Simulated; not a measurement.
# NSiW, r2SCAN with spin-orbit coupling: a self-consistent calculation at fixed positions

Program: an electronic-structure code (development build), plane waves with its own PAW datasets. The cell is a known structure type with other elements put in, then strained and with its atoms displaced. It was generated, and needn't be a real material.

## Input

Lengths are in Å, energies in eV and positions fractional. Keys for the starting density, mixing and convergence are left out.

```yaml
crystal:
  lattice:
    - [-0.044964, 2.456309, 2.438065]
    - [2.418844, -0.024557, 2.417658]
    - [2.409996, 2.427055, -0.015709]
  atoms:
    - { symbol: "N", position: [0.25226, 0.247783, 0.244158] }
    - { symbol: Si, position: [0.971013, 0.002375, 0.992334] }
    - { symbol: W, position: [0.738913, 0.743453, 0.739477] }
kpoints:
  mp_grid: { grid: [6, 6, 6], shift: [0.5, 0.5, 0.5] }
magnetization:
  noncollinear: true
  spin_orbit: true
scf:
  occupations: { method: cold, width: 0.0344 }
hamiltonian:
  pseudopotentials: { kind: paw_fr }
  xc: r2scan
basis:
  ecutwfc: 500
```

## Result

- Free energy: -11387.2867 eV per cell, -3795.7622 eV per atom (its zero depends on the PAW datasets)
- Energy extrapolated to zero smearing: -11387.2866 eV per cell
- Valence electrons: 23
- k-points at the start of the run: 108
- Spin: spinor wavefunctions, with every site's spin moment under 0.01 μB

Electrons near each atom are the smooth valence density's integral over a sphere (radii in Å: N 1.02, Si 1.40, W 1.40). The spheres may overlap, only waves up to 11 Å⁻¹ are summed, and the values aren't ionic charges.

| Atom | Electrons |
|---|---|
| N 1 | 4.93 |
| Si 2 | 6.24 |
| W 3 | 13.80 |

Long-wave Fourier components of the smooth valence density, as its integral over the cell times exp(-iG·r), in electrons:

| h k l | d, Å | Re | Im |
|---|---|---|---|
| 1 0 0 | 2.856 | 0.56 | 4.17 |
| 0 1 0 | 2.825 | 0.83 | 3.87 |
| 0 0 1 | 2.811 | 0.72 | 3.90 |
| 1 1 1 | 2.787 | 2.13 | -3.47 |
| 1 0 1 | 2.454 | -7.89 | -0.70 |
| 0 1 1 | 2.436 | -7.83 | -0.74 |
| 1 1 0 | 2.436 | -7.84 | -0.53 |
| 1 -1 0 | 1.748 | 4.40 | 0.03 |
| 1 0 -1 | 1.735 | 4.32 | -0.07 |
| 2 1 1 | 1.730 | 4.18 | 0.71 |
| 0 1 -1 | 1.727 | 4.20 | -0.09 |
| 1 1 2 | 1.710 | 4.00 | 0.74 |
| 1 2 1 | 1.710 | 4.00 | 0.65 |
| 2 0 1 | 1.489 | 0.06 | -0.72 |

This state isn't known to be the ground state.
